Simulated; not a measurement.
# SMo2, r2SCAN: a self-consistent calculation at fixed positions

Program: an electronic-structure code (development build), plane waves with its own PAW datasets. The cell is a known structure type with other elements put in, at an estimated volume. It was generated, and needn't be a real material.

## Input

Lengths are in Å, energies in eV and positions fractional. Keys for the starting density, mixing and convergence are left out.

```yaml
crystal:
  lattice:
    - [0.0, 3.2937735, 3.2937735]
    - [3.2937735, 0.0, 3.2937735]
    - [3.2937735, 3.2937735, 0.0]
  atoms:
    - { symbol: S, position: [0.0, 0.0, 0.0] }
    - { symbol: Mo, position: [0.25, 0.25, 0.25] }
    - { symbol: Mo, position: [0.75, 0.75, 0.75] }
kpoints:
  mp_grid: { grid: [5, 5, 5], shift: [0.0, 0.0, 0.0] }
magnetization:
  spin_polarized: false
scf:
  occupations: { method: fermi_dirac }
  lower_state_search: "off"
hamiltonian:
  pseudopotentials: { kind: paw }
  xc: r2scan
basis:
  ecutwfc: 500
```

## Result

- Free energy: -10835.8452 eV per cell, -3611.9484 eV per atom (its zero depends on the PAW datasets)
- Energy extrapolated to zero smearing: -10835.7276 eV per cell
- Valence electrons: 34
- k-points at the start of the run: 10
- Spin: not polarised

Electrons near each atom are the smooth valence density's integral over a sphere (radii in Å: S 1.32, Mo 1.40). The spheres may overlap, only waves up to 11 Å⁻¹ are summed, and the values aren't ionic charges.

| Atom | Electrons |
|---|---|
| S 1 | 5.20 |
| Mo 2 | 12.14 |
| Mo 3 | 12.14 |

Long-wave Fourier components of the smooth valence density, as its integral over the cell times exp(-iG·r), in electrons:

| h k l | d, Å | Re | Im |
|---|---|---|---|
| 0 1 0 | 3.803 | 3.49 | 0.00 |
| 1 0 0 | 3.803 | 3.49 | 0.00 |
| 1 1 1 | 3.803 | 3.49 | 0.00 |
| 0 0 1 | 3.803 | 3.49 | 0.00 |
| 0 1 1 | 3.294 | -13.7 | 0.00 |
| 1 0 1 | 3.294 | -13.7 | 0.00 |
| 1 1 0 | 3.294 | -13.7 | 0.00 |
| 1 -1 0 | 2.329 | 12.6 | 0.00 |
| 0 1 -1 | 2.329 | 12.6 | 0.00 |
| 1 0 -1 | 2.329 | 12.6 | 0.00 |
| 1 2 1 | 2.329 | 12.6 | 0.00 |
| 2 1 1 | 2.329 | 12.6 | 0.00 |
| 1 1 2 | 2.329 | 12.6 | 0.00 |
| 0 2 1 | 1.986 | 0.65 | 0.00 |

This state isn't known to be the ground state.
